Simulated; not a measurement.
# Er3Pd3Cd3, r2SCAN: a self-consistent calculation at fixed positions

Program: an electronic-structure code (development build), plane waves with its own PAW datasets. The cell is a known structure type with other elements put in, at an estimated volume. It was generated, and needn't be a real material.

## Input

Lengths are in Å, energies in eV and positions fractional. Keys for the starting density, mixing and convergence are left out.

```yaml
crystal:
  lattice:
    - [3.74724349, 6.49041115, 0.0]
    - [-3.74724349, 6.49041115, 0.0]
    - [0.0, 0.0, 3.87257981]
  atoms:
    - { symbol: Er, position: [0.59347, 0.40653, 0.0], spin: 3.0 }
    - { symbol: Er, position: [0.40653, 0.0, 0.0], spin: -3.0 }
    - { symbol: Er, position: [0.0, 0.59347, 0.0], spin: 3.0 }
    - { symbol: Pd, position: [0.0, 0.0, 0.0], spin: -1.0 }
    - { symbol: Pd, position: [0.6667, 0.6666, 0.5], spin: 1.0 }
    - { symbol: Pd, position: [0.3333, 0.3334, 0.5], spin: -1.0 }
    - { symbol: Cd, position: [0.25365, 0.74635, 0.5] }
    - { symbol: Cd, position: [0.74635, 0.0, 0.5] }
    - { symbol: Cd, position: [0.0, 0.25365, 0.5] }
kpoints:
  mp_grid: { grid: [3, 3, 5], shift: [0.0, 0.0, 0.5] }
magnetization:
  spin_polarized: true
scf:
  occupations: { method: fermi_dirac }
hamiltonian:
  pseudopotentials: { kind: paw }
  xc: r2scan
basis:
  ecutwfc: 500
```

## Result

- Free energy: -82067.2148 eV per cell, -9118.5794 eV per atom (its zero depends on the PAW datasets)
- Energy extrapolated to zero smearing: -82067.0592 eV per cell
- Valence electrons: 180
- k-points at the start of the run: 15
- Spin: collinear
- Total spin moment of the cell: about 2.9 μB

Electrons near each atom are the smooth valence density's integral over a sphere (radii in Å: Er 1.40, Pd 1.40, Cd 1.40). The spheres may overlap, only waves up to 11 Å⁻¹ are summed, and the values aren't ionic charges. The spin moments are the program's own, from other spheres that don't overlap.

| Atom | Electrons | Spin moment, μB |
|---|---|---|
| Er 1 | 19.80 | 2.87 |
| Er 2 | 19.80 | -2.87 |
| Er 3 | 19.80 | 2.87 |
| Pd 4 | 17.48 | 0.00 |
| Pd 5 | 17.40 | 0.00 |
| Pd 6 | 17.40 | 0.00 |
| Cd 7 | 18.92 | 0.00 |
| Cd 8 | 18.92 | 0.00 |
| Cd 9 | 18.93 | 0.00 |

Long-wave Fourier components of the smooth valence density, as its integral over the cell times exp(-iG·r), in electrons:

| h k l | d, Å | Re | Im |
|---|---|---|---|
| 1 0 0 | 6.490 | 4.29 | 0.00 |
| 0 1 0 | 6.490 | 4.27 | 0.00 |
| 1 1 0 | 6.490 | 4.29 | 0.00 |
| 0 0 1 | 3.873 | -10.8 | 0.00 |
| 1 -1 0 | 3.747 | 3.82 | -1.75 |
| 1 2 0 | 3.747 | 3.81 | -1.75 |
| 2 1 0 | 3.747 | 3.82 | 1.75 |
| 1 0 1 | 3.326 | 1.39 | 0.00 |
| 1 0 -1 | 3.326 | 1.39 | 0.00 |
| 0 1 1 | 3.326 | 1.40 | 0.00 |
| 0 1 -1 | 3.326 | 1.40 | 0.00 |
| 1 1 1 | 3.326 | 1.38 | 0.00 |
| 1 1 -1 | 3.326 | 1.38 | 0.00 |
| 2 0 0 | 3.245 | 12.6 | 0.00 |

This state isn't known to be the ground state. An open f shell has many self-consistent states, and a run often ends in a higher one.
